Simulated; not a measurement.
# Cl4Zn8Ru4, PBE: a self-consistent calculation at fixed positions

Program: an electronic-structure code (development build), plane waves with its own PAW datasets. The cell is disordered. It was generated, and needn't be a real material.

## Input

Lengths are in Å, energies in eV and positions fractional. Keys for the starting density, mixing and convergence are left out.

```yaml
crystal:
  lattice:
    - [8.003742, -0.106868, -0.225462]
    - [0.837249, 6.00548, 0.540156]
    - [-0.970093, 0.880349, 6.750725]
  atoms:
    - { symbol: Cl, position: [0.81278, 0.391253, 0.71792] }
    - { symbol: Cl, position: [0.188874, 0.700203, 0.535691] }
    - { symbol: Cl, position: [0.991446, 0.434027, 0.282066] }
    - { symbol: Cl, position: [0.716033, 0.846596, 0.914355] }
    - { symbol: Zn, position: [0.599983, 0.516022, 0.103407] }
    - { symbol: Zn, position: [0.284523, 0.505462, 0.20369] }
    - { symbol: Zn, position: [0.294532, 0.381403, 0.85442] }
    - { symbol: Zn, position: [0.545617, 0.613072, 0.456574] }
    - { symbol: Zn, position: [0.981693, 0.86799, 0.193669] }
    - { symbol: Zn, position: [0.541314, 0.216954, 0.703307] }
    - { symbol: Zn, position: [0.259855, 0.93105, 0.025853] }
    - { symbol: Zn, position: [0.551868, 0.085513, 0.094124] }
    - { symbol: Ru, position: [0.089147, 0.13262, 0.640714] }
    - { symbol: Ru, position: [0.748391, 0.135087, 0.433917] }
    - { symbol: Ru, position: [0.352982, 0.047231, 0.400947] }
    - { symbol: Ru, position: [0.011579, 0.684762, 0.844428] }
kpoints:
  mp_grid: { grid: [3, 3, 3], shift: [0.5, 0.5, 0.0] }
magnetization:
  spin_polarized: false
scf:
  occupations: { method: fermi_dirac }
  lower_state_search: "off"
hamiltonian:
  pseudopotentials: { kind: paw }
  xc: pbe
basis:
  ecutwfc: 420
```

## Result

- Free energy: -54377.1523 eV per cell, -3398.5720 eV per atom (its zero depends on the PAW datasets)
- Energy extrapolated to zero smearing: -54376.8719 eV per cell
- Valence electrons: 188
- k-points at the start of the run: 14
- Spin: not polarised

Electrons near each atom are the smooth valence density's integral over a sphere (radii in Å: Cl 1.28, Zn 1.40, Ru 1.40). The spheres may overlap, only waves up to 11 Å⁻¹ are summed, and the values aren't ionic charges.

| Atom | Electrons |
|---|---|
| Cl 1 | 6.20 |
| Cl 2 | 6.19 |
| Cl 3 | 6.18 |
| Cl 4 | 6.26 |
| Zn 5 | 11.01 |
| Zn 6 | 11.16 |
| Zn 7 | 11.22 |
| Zn 8 | 11.01 |
| Zn 9 | 10.97 |
| Zn 10 | 11.23 |
| Zn 11 | 11.17 |
| Zn 12 | 11.25 |
| Ru 13 | 14.69 |
| Ru 14 | 14.70 |
| Ru 15 | 14.69 |
| Ru 16 | 14.71 |

Long-wave Fourier components of the smooth valence density, as its integral over the cell times exp(-iG·r), in electrons:

| h k l | d, Å | Re | Im |
|---|---|---|---|
| 1 0 0 | 7.789 | -8.55 | -15.0 |
| 0 0 1 | 6.611 | -0.31 | -5.93 |
| 0 1 0 | 5.895 | 9.05 | -10.3 |
| 1 0 -1 | 5.623 | 0.05 | -21.4 |
| 1 1 0 | 5.111 | 7.78 | 19.2 |
| 0 1 1 | 4.976 | 1.41 | 15.4 |
| 1 0 1 | 4.607 | 1.51 | 8.18 |
| 1 -1 0 | 4.375 | -1.75 | -20.7 |
| 1 -1 -1 | 4.221 | -2.61 | -18.3 |
| 1 1 1 | 4.165 | -15.4 | 11.1 |
| 0 1 -1 | 3.986 | -20.7 | 23.0 |
| 1 1 -1 | 3.932 | -7.82 | 28.3 |
| 2 0 0 | 3.894 | 5.57 | -14.8 |
| 2 0 -1 | 3.692 | -10.4 | -5.92 |

This state isn't known to be the ground state.
